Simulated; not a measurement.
# Lu2Cr2O8, PBEsol: a self-consistent calculation at fixed positions

Program: an electronic-structure code (development build), plane waves with its own PAW datasets. The cell is a slab in vacuum. It was generated, and needn't be a real material.

## Input

Lengths are in Å, energies in eV and positions fractional. Keys for the starting density, mixing and convergence are left out.

```yaml
crystal:
  lattice:
    - [5.904938, 0.0, 0.0]
    - [-1.576744, 5.62335, 0.0]
    - [0.0, 0.0, 13.788974]
  atoms:
    - { symbol: Lu, position: [0.738281, 0.231536, 0.180142] }
    - { symbol: Lu, position: [0.124721, 0.843822, 0.28403] }
    - { symbol: Cr, position: [0.973279, 0.024866, 0.023113] }
    - { symbol: Cr, position: [0.367186, 0.62802, 0.09516] }
    - { symbol: O, position: [0.773838, 0.547777, 0.291615] }
    - { symbol: O, position: [0.824074, 0.073099, 0.324954] }
    - { symbol: O, position: [0.401479, 0.211431, 0.297028] }
    - { symbol: O, position: [0.52996, 0.428914, 0.106564] }
    - { symbol: O, position: [0.11143, 0.533048, 0.173428] }
    - { symbol: O, position: [0.788521, 0.187108, 0.010963] }
    - { symbol: O, position: [0.483099, 0.893256, 0.16303] }
    - { symbol: O, position: [0.9961, 0.979137, 0.150822] }
kpoints:
  mp_grid: { grid: [3, 3, 1], shift: [0.0, 0.0, 0.0] }
magnetization:
  spin_polarized: false
scf:
  occupations: { method: gaussian, width: 0.128 }
  lower_state_search: "off"
hamiltonian:
  pseudopotentials: { kind: paw }
  xc: pbesol
basis:
  ecutwfc: 420
```

## Result

- Free energy: -40400.6767 eV per cell, -3366.7231 eV per atom (its zero depends on the PAW datasets)
- Energy extrapolated to zero smearing: -40400.6066 eV per cell
- Valence electrons: 126
- k-points at the start of the run: 5
- Spin: not polarised

Electrons near each atom are the smooth valence density's integral over a sphere (radii in Å: Lu 1.40, Cr 1.40, O 0.95). The spheres may overlap, only waves up to 11 Å⁻¹ are summed, and the values aren't ionic charges.

| Atom | Electrons |
|---|---|
| Lu 1 | 23.00 |
| Lu 2 | 22.75 |
| Cr 3 | 14.30 |
| Cr 4 | 14.52 |
| O 5 | 5.36 |
| O 6 | 5.33 |
| O 7 | 5.32 |
| O 8 | 5.62 |
| O 9 | 5.57 |
| O 10 | 5.63 |
| O 11 | 5.61 |
| O 12 | 5.60 |

Long-wave Fourier components of the smooth valence density, as its integral over the cell times exp(-iG·r), in electrons:

| h k l | d, Å | Re | Im |
|---|---|---|---|
| 0 0 1 | 13.789 | 43.6 | -91.6 |
| 0 0 2 | 6.894 | -32.5 | -34.3 |
| 1 0 0 | 5.686 | 16.4 | 9.58 |
| 0 1 0 | 5.623 | 20.6 | -5.61 |
| 1 0 1 | 5.256 | 4.68 | -1.13 |
| 1 0 -1 | 5.256 | -3.74 | 18.0 |
| 0 1 1 | 5.207 | 2.54 | -21.4 |
| 0 1 -1 | 5.207 | 3.73 | 2.54 |
| 1 -1 0 | 4.679 | -15.6 | -4.44 |
| 0 0 3 | 4.596 | 0.47 | 6.66 |
| 1 -1 1 | 4.431 | -15.7 | 40.2 |
| 1 -1 -1 | 4.431 | 13.3 | 1.12 |
| 1 0 2 | 4.386 | 3.53 | 13.5 |
| 1 0 -2 | 4.386 | -12.3 | -10.2 |

This state isn't known to be the ground state.
